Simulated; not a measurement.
# TbB2V3, r2SCAN: a self-consistent calculation at fixed positions

Program: an electronic-structure code (development build), plane waves with its own PAW datasets. The cell is a known structure type with other elements put in, at an estimated volume. It was generated, and needn't be a real material.

## Input

Lengths are in Å, energies in eV and positions fractional. Keys for the starting density, mixing and convergence are left out.

```yaml
crystal:
  lattice:
    - [2.62437345, 4.54554562, 0.0]
    - [-2.62437345, 4.54554562, 0.0]
    - [0.0, 0.0, 3.17490856]
  atoms:
    - { symbol: Tb, position: [0.0, 0.0, 0.0] }
    - { symbol: B, position: [0.3333, 0.3334, 0.0] }
    - { symbol: B, position: [0.6666, 0.6667, 0.0] }
    - { symbol: V, position: [0.5, 0.5, 0.5] }
    - { symbol: V, position: [0.5, 0.0, 0.5] }
    - { symbol: V, position: [0.0, 0.5, 0.5] }
kpoints:
  mp_grid: { grid: [4, 4, 6], shift: [0.0, 0.0, 0.5] }
magnetization:
  spin_polarized: true
scf:
  occupations: { method: fermi_dirac }
hamiltonian:
  pseudopotentials: { kind: paw }
  xc: r2scan
basis:
  ecutwfc: 500
```

## Result

- Free energy: -19022.8360 eV per cell, -3170.4727 eV per atom (its zero depends on the PAW datasets)
- Energy extrapolated to zero smearing: -19022.7497 eV per cell
- Valence electrons: 64
- k-points at the start of the run: 48 (the crystal's symmetry wasn't imposed)
- Spin: collinear
- Total spin moment of the cell: about 7.0 μB

Electrons near each atom are the smooth valence density's integral over a sphere (radii in Å: Tb 1.40, B 1.15, V 1.40). The spheres may overlap, only waves up to 11 Å⁻¹ are summed, and the values aren't ionic charges. The spin moments are the program's own, from other spheres that don't overlap.

| Atom | Electrons | Spin moment, μB |
|---|---|---|
| Tb 1 | 16.90 | 6.28 |
| B 2 | 3.10 | -0.03 |
| B 3 | 3.10 | -0.03 |
| V 4 | 12.69 | 0.10 |
| V 5 | 12.69 | 0.10 |
| V 6 | 12.69 | 0.10 |

Long-wave Fourier components of the smooth valence density, as its integral over the cell times exp(-iG·r), in electrons:

| h k l | d, Å | Re | Im |
|---|---|---|---|
| 0 1 0 | 4.545 | 2.08 | 0.00 |
| 1 0 0 | 4.545 | 2.08 | 0.00 |
| 1 1 0 | 4.545 | 2.09 | 0.00 |
| 0 0 1 | 3.175 | -11.1 | 0.00 |
| 1 -1 0 | 2.624 | 5.14 | 0.00 |
| 1 2 0 | 2.624 | 5.14 | 0.00 |
| 2 1 0 | 2.624 | 5.14 | 0.00 |
| 0 1 1 | 2.603 | 16.5 | 0.00 |
| 0 1 -1 | 2.603 | 16.5 | 0.00 |
| 1 0 1 | 2.603 | 16.5 | 0.00 |
| 1 0 -1 | 2.603 | 16.5 | 0.00 |
| 1 1 1 | 2.603 | 16.5 | 0.00 |
| 1 1 -1 | 2.603 | 16.5 | 0.00 |
| 0 2 0 | 2.273 | 27.4 | 0.00 |

This state isn't known to be the ground state. An open f shell has many self-consistent states, and a run often ends in a higher one.
